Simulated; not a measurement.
# Na2Mn2As2S8, PBE: a self-consistent calculation at fixed positions

Program: an electronic-structure code (development build), plane waves with its own PAW datasets. The cell is a known structure type with other elements put in, at an estimated volume. It was generated, and needn't be a real material.

## Input

Lengths are in Å, energies in eV and positions fractional. Keys for the starting density, mixing and convergence are left out.

```yaml
crystal:
  lattice:
    - [-9.430219, 0.0, 0.0]
    - [0.0, -4.697897, 3.189637]
    - [0.0, 4.697897, 3.189637]
  atoms:
    - { symbol: Na, position: [0.75, 0.7772, 0.4094] }
    - { symbol: Na, position: [0.25, 0.4094, 0.7772] }
    - { symbol: Mn, position: [0.5, 0.03778, 0.03778] }
    - { symbol: Mn, position: [0.0, 0.03778, 0.03778] }
    - { symbol: As, position: [0.25, 0.78297, 0.34903] }
    - { symbol: As, position: [0.75, 0.34903, 0.78297] }
    - { symbol: S, position: [0.4285, 0.5986, 0.1728] }
    - { symbol: S, position: [0.5715, 0.1728, 0.5986] }
    - { symbol: S, position: [0.0715, 0.5986, 0.1728] }
    - { symbol: S, position: [0.9285, 0.1728, 0.5986] }
    - { symbol: S, position: [0.25, 0.8603, 0.7297] }
    - { symbol: S, position: [0.75, 0.7297, 0.8603] }
    - { symbol: S, position: [0.75, 0.3113, 0.1275] }
    - { symbol: S, position: [0.25, 0.1275, 0.3113] }
kpoints:
  mp_grid: { grid: [2, 4, 4], shift: [0.0, 0.0, 0.0] }
magnetization:
  spin_polarized: false
scf:
  occupations: { method: fermi_dirac }
  lower_state_search: "off"
hamiltonian:
  pseudopotentials: { kind: paw }
  xc: pbe
basis:
  ecutwfc: 420
```

## Result

- Free energy: -27694.8861 eV per cell, -1978.2061 eV per atom (its zero depends on the PAW datasets)
- Energy extrapolated to zero smearing: -27694.5112 eV per cell
- Valence electrons: 126
- k-points at the start of the run: 14
- Spin: not polarised

Electrons near each atom are the smooth valence density's integral over a sphere (radii in Å: Na 1.40, Mn 1.40, As 1.40, S 1.32). The spheres may overlap, only waves up to 11 Å⁻¹ are summed, and the values aren't ionic charges.

| Atom | Electrons |
|---|---|
| Na 1 | 8.43 |
| Na 2 | 8.43 |
| Mn 3 | 13.76 |
| Mn 4 | 13.76 |
| As 5 | 15.37 |
| As 6 | 15.37 |
| S 7 | 5.49 |
| S 8 | 5.49 |
| S 9 | 5.49 |
| S 10 | 5.49 |
| S 11 | 5.51 |
| S 12 | 5.51 |
| S 13 | 5.52 |
| S 14 | 5.52 |

Long-wave Fourier components of the smooth valence density, as its integral over the cell times exp(-iG·r), in electrons:

| h k l | d, Å | Re | Im |
|---|---|---|---|
| 0 0 1 | 5.278 | 15.7 | -2.65 |
| 0 1 0 | 5.278 | 15.7 | -2.65 |
| 2 0 0 | 4.715 | -21.2 | 0.00 |
| 0 1 -1 | 4.698 | -13.8 | 0.00 |
| 1 0 1 | 4.606 | -15.5 | 4.88 |
| 1 0 -1 | 4.606 | 15.5 | 4.88 |
| 1 1 0 | 4.606 | 15.5 | -4.88 |
| 1 -1 0 | 4.606 | -15.5 | -4.88 |
| 1 1 -1 | 4.205 | -0.11 | 0.00 |
| 1 -1 1 | 4.205 | 0.11 | 0.00 |
| 2 0 1 | 3.516 | 26.5 | -11.9 |
| 2 0 -1 | 3.516 | 26.5 | 11.9 |
| 2 1 0 | 3.516 | 26.5 | -11.9 |
| 2 -1 0 | 3.516 | 26.5 | 11.9 |

This state isn't known to be the ground state.
